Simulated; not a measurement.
# HgS4Cd, PBE: a self-consistent calculation at fixed positions

Program: an electronic-structure code (development build), plane waves with its own PAW datasets. The cell is a slab in vacuum. It was generated, and needn't be a real material.

## Input

Lengths are in Å, energies in eV and positions fractional. Keys for the starting density, mixing and convergence are left out.

```yaml
crystal:
  lattice:
    - [4.239289, 0.0, 0.0]
    - [2.057397, -8.055178, 0.0]
    - [0.0, 0.0, 23.57588171]
  atoms:
    - { symbol: Hg, position: [0.183976, 0.992046, 0.4720965] }
    - { symbol: S, position: [0.863711, 0.018277, 0.55904602] }
    - { symbol: S, position: [0.348823, 0.275929, 0.47119203] }
    - { symbol: S, position: [0.869108, 0.989207, 0.36642232] }
    - { symbol: S, position: [0.668996, 0.716098, 0.48141552] }
    - { symbol: Cd, position: [0.187433, 0.510786, 0.63357768] }
kpoints:
  mp_grid: { grid: [5, 3, 1], shift: [0.0, 0.0, 0.0] }
magnetization:
  spin_polarized: false
scf:
  occupations: { method: fermi_dirac }
hamiltonian:
  pseudopotentials: { kind: paw }
  xc: pbe
basis:
  ecutwfc: 420
```

## Result

- Free energy: -25667.4641 eV per cell, -4277.9107 eV per atom (its zero depends on the PAW datasets)
- Energy extrapolated to zero smearing: -25667.1537 eV per cell
- Valence electrons: 64
- k-points at the start of the run: 8
- Spin: not polarised

Electrons near each atom are the smooth valence density's integral over a sphere (radii in Å: Hg 1.40, S 1.32, Cd 1.40). The spheres may overlap, only waves up to 11 Å⁻¹ are summed, and the values aren't ionic charges.

| Atom | Electrons |
|---|---|
| Hg 1 | 18.48 |
| S 2 | 4.92 |
| S 3 | 4.81 |
| S 4 | 4.77 |
| S 5 | 4.81 |
| Cd 6 | 18.52 |

Long-wave Fourier components of the smooth valence density, as its integral over the cell times exp(-iG·r), in electrons:

| h k l | d, Å | Re | Im |
|---|---|---|---|
| 0 0 1 | 23.576 | -53.9 | 7.20 |
| 0 0 2 | 11.788 | 30.5 | -7.45 |
| 0 1 0 | 8.055 | 8.50 | 1.89 |
| 0 0 3 | 7.859 | -8.41 | -1.23 |
| 0 1 1 | 7.622 | -12.7 | -20.0 |
| 0 1 -1 | 7.622 | -11.5 | 17.2 |
| 0 1 2 | 6.651 | 20.9 | 25.5 |
| 0 1 -2 | 6.651 | 19.2 | -24.7 |
| 0 0 4 | 5.894 | -0.39 | 14.5 |
| 0 1 3 | 5.625 | -26.1 | -16.2 |
| 0 1 -3 | 5.625 | -25.3 | 17.0 |
| 0 1 4 | 4.757 | 23.3 | 0.67 |
| 0 1 -4 | 4.757 | 23.9 | -1.16 |
| 0 0 5 | 4.715 | -5.00 | -24.8 |

This state isn't known to be the ground state.
